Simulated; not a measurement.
# As2Se6Ag6, r2SCAN: a self-consistent calculation at fixed positions

Program: an electronic-structure code (development build), plane waves with its own PAW datasets. The cell is a known structure type with other elements put in, at an estimated volume. It was generated, and needn't be a real material.

## Input

Lengths are in Å, energies in eV and positions fractional. Keys for the starting density, mixing and convergence are left out.

```yaml
crystal:
  lattice:
    - [5.624236, 3.247149, 3.011378]
    - [-5.624236, 3.247149, 3.011378]
    - [0.0, -6.494308, 3.011378]
  atoms:
    - { symbol: As, position: [0.0, 0.0, 0.0] }
    - { symbol: As, position: [0.5, 0.5, 0.5] }
    - { symbol: Se, position: [0.5886, 0.2604, 0.2823] }
    - { symbol: Se, position: [0.2823, 0.5886, 0.2604] }
    - { symbol: Se, position: [0.2604, 0.2823, 0.5886] }
    - { symbol: Se, position: [0.7823, 0.7604, 0.0886] }
    - { symbol: Se, position: [0.7604, 0.0886, 0.7823] }
    - { symbol: Se, position: [0.0886, 0.7823, 0.7604] }
    - { symbol: Ag, position: [0.4769, 0.2911, 0.9298] }
    - { symbol: Ag, position: [0.9298, 0.4769, 0.2911] }
    - { symbol: Ag, position: [0.2911, 0.9298, 0.4769] }
    - { symbol: Ag, position: [0.4298, 0.7911, 0.9769] }
    - { symbol: Ag, position: [0.7911, 0.9769, 0.4298] }
    - { symbol: Ag, position: [0.9769, 0.4298, 0.7911] }
kpoints:
  mp_grid: { grid: [3, 3, 3], shift: [0.0, 0.0, 0.0] }
magnetization:
  spin_polarized: false
scf:
  occupations: { method: cold, width: 0.1181 }
  lower_state_search: "off"
hamiltonian:
  pseudopotentials: { kind: paw }
  xc: r2scan
basis:
  ecutwfc: 500
```

## Result

- Free energy: -88223.2088 eV per cell, -6301.6578 eV per atom (its zero depends on the PAW datasets)
- Energy extrapolated to zero smearing: -88223.2088 eV per cell
- Valence electrons: 240
- k-points at the start of the run: 6
- Spin: not polarised

Electrons near each atom are the smooth valence density's integral over a sphere (radii in Å: As 1.40, Se 1.40, Ag 1.40). The spheres may overlap, only waves up to 11 Å⁻¹ are summed, and the values aren't ionic charges.

| Atom | Electrons |
|---|---|
| As 1 | 14.13 |
| As 2 | 14.13 |
| Se 3 | 15.15 |
| Se 4 | 15.15 |
| Se 5 | 15.15 |
| Se 6 | 15.15 |
| Se 7 | 15.15 |
| Se 8 | 15.15 |
| Ag 9 | 18.02 |
| Ag 10 | 18.02 |
| Ag 11 | 18.02 |
| Ag 12 | 18.02 |
| Ag 13 | 18.02 |
| Ag 14 | 18.02 |

Long-wave Fourier components of the smooth valence density, as the integral over the cell of the density times exp(-iG·r), in electrons:

| h k l | d, Å | Re | Im |
|---|---|---|---|
| 1 -1 0 | 5.624 | -9.35 | 0.00 |
| 0 1 -1 | 5.624 | -9.35 | 0.00 |
| 1 0 -1 | 5.624 | -9.35 | 0.00 |
| 0 1 1 | 4.098 | 15.0 | 29.6 |
| 1 0 1 | 4.098 | 15.0 | 29.6 |
| 1 1 0 | 4.098 | 15.0 | 29.6 |
| 1 -2 0 | 3.410 | 30.6 | 13.4 |
| 2 -1 0 | 3.410 | -30.6 | 13.4 |
| 0 1 -2 | 3.410 | 30.6 | 13.4 |
| 0 2 -1 | 3.410 | -30.6 | 13.4 |
| 1 0 -2 | 3.410 | -30.6 | -13.4 |
| 2 0 -1 | 3.410 | 30.6 | -13.4 |
| 0 0 2 | 3.312 | 6.72 | 33.4 |
| 0 2 0 | 3.312 | 6.72 | 33.4 |

This state isn't known to be the ground state.
